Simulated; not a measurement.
# B3H6LiW4, r2SCAN: a self-consistent calculation at fixed positions

Program: an electronic-structure code (development build), plane waves with its own PAW datasets. The cell is a known structure type with other elements put in, at an estimated volume. It was generated, and needn't be a real material.

## Input

Lengths are in Å, energies in eV and positions fractional. Keys for the starting density, mixing and convergence are left out.

```yaml
crystal:
  lattice:
    - [-3.171795, 3.171795, 3.171795]
    - [3.171795, -3.171795, 3.171795]
    - [3.171795, 3.171795, -3.171795]
  atoms:
    - { symbol: B, position: [0.0, 0.5, 0.5] }
    - { symbol: B, position: [0.5, 0.0, 0.5] }
    - { symbol: B, position: [0.5, 0.5, 0.0] }
    - { symbol: H, position: [0.0, 0.3179, 0.3179] }
    - { symbol: H, position: [0.3179, 0.0, 0.3179] }
    - { symbol: H, position: [0.0, 0.6821, 0.6821] }
    - { symbol: H, position: [0.6821, 0.0, 0.6821] }
    - { symbol: H, position: [0.3179, 0.3179, 0.0] }
    - { symbol: H, position: [0.6821, 0.6821, 0.0] }
    - { symbol: Li, position: [0.0, 0.0, 0.0] }
    - { symbol: W, position: [0.5, 0.5, 0.5] }
    - { symbol: W, position: [0.5, 0.0, 0.0] }
    - { symbol: W, position: [0.0, 0.0, 0.5] }
    - { symbol: W, position: [0.0, 0.5, 0.0] }
kpoints:
  mp_grid: { grid: [4, 4, 4], shift: [0.0, 0.0, 0.0] }
magnetization:
  spin_polarized: false
scf:
  occupations: { method: methfessel_paxton, width: 0.0864 }
  lower_state_search: "off"
hamiltonian:
  pseudopotentials: { kind: paw }
  xc: r2scan
basis:
  ecutwfc: 500
```

## Result

- Free energy: -42343.8849 eV per cell, -3024.5632 eV per atom (its zero depends on the PAW datasets)
- Energy extrapolated to zero smearing: -42343.8833 eV per cell
- Valence electrons: 74
- k-points at the start of the run: 8
- Spin: not polarised

Electrons near each atom are the smooth valence density's integral over a sphere (radii in Å: B 1.15, H 0.66, Li 1.40, W 1.40). The spheres may overlap, only waves up to 11 Å⁻¹ are summed, and the values aren't ionic charges.

| Atom | Electrons |
|---|---|
| B 1 | 3.15 |
| B 2 | 3.15 |
| B 3 | 3.15 |
| H 4 | 0.81 |
| H 5 | 0.81 |
| H 6 | 0.81 |
| H 7 | 0.81 |
| H 8 | 0.81 |
| H 9 | 0.81 |
| Li 10 | 3.53 |
| W 11 | 12.13 |
| W 12 | 12.13 |
| W 13 | 12.13 |
| W 14 | 12.13 |

Long-wave Fourier components of the smooth valence density, as its integral over the cell times exp(-iG·r), in electrons:

| h k l | d, Å | Re | Im |
|---|---|---|---|
| 0 0 1 | 4.486 | 0.53 | 0.00 |
| 0 1 0 | 4.486 | 0.53 | 0.00 |
| 0 1 -1 | 4.486 | 0.53 | 0.00 |
| 1 0 0 | 4.486 | 0.53 | 0.00 |
| 1 0 -1 | 4.486 | 0.53 | 0.00 |
| 1 -1 0 | 4.486 | 0.53 | 0.00 |
| 1 1 -1 | 3.172 | -22.7 | 0.00 |
| 1 -1 1 | 3.172 | -22.7 | 0.00 |
| 1 -1 -1 | 3.172 | -22.7 | 0.00 |
| 0 1 1 | 2.590 | -0.94 | 0.00 |
| 0 1 -2 | 2.590 | -0.94 | 0.00 |
| 0 2 -1 | 2.590 | -0.94 | 0.00 |
| 1 0 1 | 2.590 | -0.94 | 0.00 |
| 1 0 -2 | 2.590 | -0.94 | 0.00 |

This state isn't known to be the ground state.
